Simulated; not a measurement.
# HfPt2Si2, a composed functional: a self-consistent calculation at fixed positions

Program: an electronic-structure code (development build), plane waves with its own PAW datasets. The cell is a known structure type with other elements put in, then strained and with its atoms displaced. It was generated, and needn't be a real material.

## Input

Lengths are in Å, energies in eV and positions fractional. Keys for the starting density, mixing and convergence are left out.

```yaml
crystal:
  lattice:
    - [-0.189588, 4.014774, -0.004105]
    - [4.108404, -0.189588, -0.19289]
    - [2.190613, 1.917513, -5.039363]
  atoms:
    - { symbol: Hf, position: [0.993627, 0.970589, 0.942967] }
    - { symbol: Pt, position: [0.821738, 0.221946, 0.501934] }
    - { symbol: Pt, position: [0.288627, 0.74281, 0.487686] }
    - { symbol: Si, position: [0.404894, 0.322714, 0.315488] }
    - { symbol: Si, position: [0.614899, 0.54815, 0.796653] }
kpoints:
  mp_grid: { grid: [5, 5, 4], shift: [0.0, 0.5, 0.5] }
magnetization:
  spin_polarized: false
scf:
  occupations: { method: fermi_dirac }
  lower_state_search: "off"
hamiltonian:
  pseudopotentials: { kind: paw }
  xc: { exchange: b88, correlation: none }
basis:
  ecutwfc: 420
```

## Result

- Free energy: -41751.1946 eV per cell, -8350.2389 eV per atom (its zero depends on the PAW datasets)
- Energy extrapolated to zero smearing: -41751.1579 eV per cell
- Valence electrons: 70
- k-points at the start of the run: 50
- Spin: not polarised

Electrons near each atom are the smooth valence density's integral over a sphere (radii in Å: Hf 1.40, Pt 1.40, Si 1.40). The spheres may overlap, only waves up to 11 Å⁻¹ are summed, and the values aren't ionic charges.

| Atom | Electrons |
|---|---|
| Hf 1 | 23.90 |
| Pt 2 | 17.60 |
| Pt 3 | 17.54 |
| Si 4 | 4.85 |
| Si 5 | 3.73 |

Long-wave Fourier components of the smooth valence density, as its integral over the cell times exp(-iG·r), in electrons:

| h k l | d, Å | Re | Im |
|---|---|---|---|
| 0 0 1 | 4.925 | -9.19 | 6.80 |
| 0 1 1 | 3.902 | 14.3 | 10.2 |
| 1 0 1 | 3.719 | 12.6 | 9.66 |
| 1 0 0 | 3.696 | 19.2 | 0.09 |
| 0 1 0 | 3.651 | 18.3 | 2.72 |
| 1 -1 0 | 3.001 | -0.07 | 5.98 |
| 1 1 1 | 2.733 | -4.43 | 13.0 |
| 0 1 2 | 2.684 | 10.7 | 12.1 |
| 1 -1 -1 | 2.637 | 30.5 | -16.5 |
| 1 0 2 | 2.549 | 15.2 | 8.84 |
| 1 0 -1 | 2.527 | 14.2 | -4.17 |
| 1 -1 1 | 2.494 | 30.5 | -3.85 |
| 0 0 2 | 2.462 | 27.8 | 11.8 |
| 1 1 2 | 2.462 | 25.5 | 9.13 |

This state isn't known to be the ground state.
